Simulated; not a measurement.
# IrF6Ba, PBE: a self-consistent calculation at fixed positions

Program: an electronic-structure code (development build), plane waves with its own PAW datasets. The cell is strained, with displaced atoms. It was generated, and needn't be a real material.

## Input

Lengths are in Å, energies in eV and positions fractional. Keys for the starting density, mixing and convergence are left out.

```yaml
crystal:
  lattice:
    - [3.655691, 2.10458, 2.393628]
    - [-3.655657, 2.103701, 2.394349]
    - [-0.000744, -4.217782, 2.402354]
  atoms:
    - { symbol: Ir, position: [0.00159, 0.003909, 0.976476] }
    - { symbol: F, position: [0.292567, 0.29143, 0.933119] }
    - { symbol: F, position: [0.93728, 0.221136, 0.330942] }
    - { symbol: F, position: [0.342262, 0.879525, 0.256523] }
    - { symbol: F, position: [0.796576, 0.643278, 0.075376] }
    - { symbol: F, position: [0.034759, 0.726139, 0.648424] }
    - { symbol: F, position: [0.691754, 0.088281, 0.761718] }
    - { symbol: Ba, position: [0.51116, 0.493504, 0.543707] }
kpoints:
  mp_grid: { grid: [4, 4, 4], shift: [0.5, 0.5, 0.0] }
magnetization:
  spin_polarized: false
scf:
  occupations: { method: fermi_dirac, width: 0.0208 }
  lower_state_search: "off"
hamiltonian:
  pseudopotentials: { kind: paw }
  xc: pbe
basis:
  ecutwfc: 420
```

## Result

- Free energy: -22736.5233 eV per cell, -2842.0654 eV per atom (its zero depends on the PAW datasets)
- Energy extrapolated to zero smearing: -22736.5067 eV per cell
- Valence electrons: 69
- k-points at the start of the run: 32
- Spin: not polarised

Electrons near each atom are the smooth valence density's integral over a sphere (radii in Å: Ir 1.40, F 0.96, Ba 1.40). The spheres may overlap, only waves up to 11 Å⁻¹ are summed, and the values aren't ionic charges.

| Atom | Electrons |
|---|---|
| Ir 1 | 16.37 |
| F 2 | 6.75 |
| F 3 | 6.70 |
| F 4 | 6.65 |
| F 5 | 6.67 |
| F 6 | 6.72 |
| F 7 | 6.78 |
| Ba 8 | 7.36 |

Long-wave Fourier components of the smooth valence density, as its integral over the cell times exp(-iG·r), in electrons:

| h k l | d, Å | Re | Im |
|---|---|---|---|
| 0 0 1 | 4.754 | 11.9 | 2.71 |
| 0 1 0 | 4.748 | 11.7 | -0.58 |
| 1 0 0 | 4.748 | 13.5 | 1.92 |
| 1 -1 0 | 3.656 | 11.4 | -2.83 |
| 1 0 -1 | 3.652 | 12.2 | -0.32 |
| 0 1 -1 | 3.651 | 9.23 | -2.70 |
| 0 1 1 | 3.128 | 11.1 | -1.57 |
| 1 0 1 | 3.127 | 5.39 | -0.11 |
| 1 1 0 | 3.122 | 9.22 | 1.14 |
| 1 -1 -1 | 2.898 | 13.1 | -6.24 |
| 1 -1 1 | 2.897 | 17.6 | 0.78 |
| 1 1 -1 | 2.891 | 16.5 | -0.39 |
| 1 1 1 | 2.397 | -21.7 | 0.15 |
| 0 0 2 | 2.377 | 1.60 | 1.45 |

This state isn't known to be the ground state.
